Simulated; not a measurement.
# Nd2Se4K2, r2SCAN: a self-consistent calculation at fixed positions

Program: an electronic-structure code (development build), plane waves with its own PAW datasets. The cell is a known structure type with other elements put in, at an estimated volume. It was generated, and needn't be a real material.

## Input

Lengths are in Å, energies in eV and positions fractional. Keys for the starting density, mixing and convergence are left out.

```yaml
crystal:
  lattice:
    - [0.0, 7.6659075, 0.0]
    - [4.42591843, 0.0, 0.0]
    - [0.0, -2.5553025, 7.87519223]
  atoms:
    - { symbol: Nd, position: [0.0, 0.0, 0.0], spin: 3.0 }
    - { symbol: Nd, position: [0.5, 0.5, 0.0], spin: -3.0 }
    - { symbol: Se, position: [0.26155, 0.0, 0.78465] }
    - { symbol: Se, position: [0.76155, 0.5, 0.78465] }
    - { symbol: Se, position: [0.23845, 0.5, 0.21535] }
    - { symbol: Se, position: [0.73845, 0.0, 0.21535] }
    - { symbol: K, position: [0.0, 0.5, 0.5] }
    - { symbol: K, position: [0.5, 0.0, 0.5] }
kpoints:
  mp_grid: { grid: [3, 4, 3], shift: [0.0, 0.0, 0.5] }
magnetization:
  spin_polarized: true
scf:
  occupations: { method: fermi_dirac }
hamiltonian:
  pseudopotentials: { kind: paw }
  xc: r2scan
basis:
  ecutwfc: 500
```

## Result

- Free energy: -39704.2220 eV per cell, -4963.0277 eV per atom (its zero depends on the PAW datasets)
- Energy extrapolated to zero smearing: -39704.2205 eV per cell
- Valence electrons: 110
- k-points at the start of the run: 19 (the crystal's symmetry wasn't imposed)
- Spin: collinear
- Total spin moment of the cell: about 0.0 μB

Electrons near each atom are the smooth valence density's integral over a sphere (radii in Å: Nd 1.40, Se 1.40, K 1.40). The spheres may overlap, only waves up to 11 Å⁻¹ are summed, and the values aren't ionic charges. The spin moments are the program's own, from other spheres that don't overlap.

| Atom | Electrons | Spin moment, μB |
|---|---|---|
| Nd 1 | 11.37 | 3.11 |
| Nd 2 | 11.37 | -3.11 |
| Se 3 | 15.09 | 0.02 |
| Se 4 | 15.09 | -0.02 |
| Se 5 | 15.09 | -0.02 |
| Se 6 | 15.09 | 0.02 |
| K 7 | 7.83 | 0.00 |
| K 8 | 7.83 | 0.00 |

Long-wave Fourier components of the smooth valence density, as its integral over the cell times exp(-iG·r), in electrons:

| h k l | d, Å | Re | Im |
|---|---|---|---|
| 0 0 1 | 7.875 | 21.3 | 0.00 |
| 0 0 2 | 3.938 | -16.8 | 0.00 |
| 1 1 0 | 3.784 | 0.78 | 0.00 |
| 1 -1 0 | 3.784 | 0.78 | 0.00 |
| 2 0 -1 | 3.784 | 0.78 | 0.00 |
| 1 1 -1 | 3.646 | -20.9 | 0.00 |
| 1 -1 -1 | 3.646 | -20.9 | 0.00 |
| 2 0 0 | 3.646 | -20.9 | 0.00 |
| 1 1 1 | 3.215 | 68.7 | 0.00 |
| 1 -1 1 | 3.215 | 68.7 | 0.00 |
| 2 0 -2 | 3.215 | 68.7 | 0.00 |
| 1 1 -2 | 2.977 | -12.6 | 0.00 |
| 1 -1 -2 | 2.977 | -12.6 | 0.00 |
| 2 0 1 | 2.977 | -12.6 | 0.00 |

This state isn't known to be the ground state. An open f shell has many self-consistent states, and a run often ends in a higher one.
